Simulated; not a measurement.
# Pt4Sr4In2, r2SCAN: a self-consistent calculation at fixed positions

Program: an electronic-structure code (development build), plane waves with its own PAW datasets. The cell is a crystal's, with a point defect. It was generated, and needn't be a real material.

## Input

Lengths are in Å, energies in eV and positions fractional. Keys for the starting density, mixing and convergence are left out.

```yaml
crystal:
  lattice:
    - [4.981354, 2.905503, 0.000591]
    - [4.981329, -2.905461, 0.000202]
    - [1.834885, -0.000517, -7.843492]
  atoms:
    - { symbol: Pt, position: [0.291337, 0.959921, 0.008603] }
    - { symbol: Sr, position: [0.996685, 0.739893, 0.496798] }
    - { symbol: Pt, position: [0.725294, 0.011598, 0.011177] }
    - { symbol: Pt, position: [0.021979, 0.257984, 0.505222] }
    - { symbol: In, position: [0.105963, 0.905275, 0.740399] }
    - { symbol: In, position: [0.908175, 0.113093, 0.248179] }
    - { symbol: Sr, position: [0.468072, 0.232227, 0.636837] }
    - { symbol: Sr, position: [0.787782, 0.537413, 0.859777] }
    - { symbol: Sr, position: [0.513921, 0.78119, 0.360401] }
    - { symbol: Pt, position: [0.22338, 0.491784, 0.151575] }
kpoints:
  mp_grid: { grid: [4, 4, 3], shift: [0.5, 0.5, 0.0] }
magnetization:
  spin_polarized: false
scf:
  occupations: { method: fermi_dirac }
  lower_state_search: "off"
hamiltonian:
  pseudopotentials: { kind: paw }
  xc: r2scan
basis:
  ecutwfc: 500
```

## Result

- Free energy: -75591.3259 eV per cell, -7559.1326 eV per atom (its zero depends on the PAW datasets)
- Energy extrapolated to zero smearing: -75591.2324 eV per cell
- Valence electrons: 138
- k-points at the start of the run: 24
- Spin: not polarised

Electrons near each atom are the smooth valence density's integral over a sphere (radii in Å: Pt 1.40, Sr 1.40, In 1.40). The spheres may overlap, only waves up to 11 Å⁻¹ are summed, and the values aren't ionic charges.

| Atom | Electrons |
|---|---|
| Pt 1 | 17.08 |
| Sr 2 | 8.59 |
| Pt 3 | 17.01 |
| Pt 4 | 17.30 |
| In 5 | 11.90 |
| In 6 | 11.80 |
| Sr 7 | 8.19 |
| Sr 8 | 8.14 |
| Sr 9 | 8.16 |
| Pt 10 | 16.71 |

Long-wave Fourier components of the smooth valence density, as its integral over the cell times exp(-iG·r), in electrons:

| h k l | d, Å | Re | Im |
|---|---|---|---|
| 0 0 1 | 7.844 | 11.4 | -8.72 |
| 1 0 0 | 4.985 | 22.8 | -11.0 |
| 0 1 0 | 4.985 | 25.0 | -5.28 |
| 1 1 0 | 4.851 | 5.21 | -1.47 |
| 1 1 1 | 4.623 | 6.79 | 11.9 |
| 0 1 1 | 4.450 | 12.0 | 15.6 |
| 1 0 1 | 4.449 | -19.5 | -1.34 |
| 1 0 -1 | 4.001 | -12.5 | -0.62 |
| 0 1 -1 | 4.000 | 17.4 | 5.06 |
| 0 0 2 | 3.922 | 19.8 | -12.0 |
| 1 1 -1 | 3.760 | -6.04 | 10.7 |
| 1 1 2 | 3.459 | 6.52 | -8.77 |
| 0 1 2 | 3.274 | 1.82 | -1.13 |
| 1 0 2 | 3.274 | -18.0 | 0.60 |

This state isn't known to be the ground state.
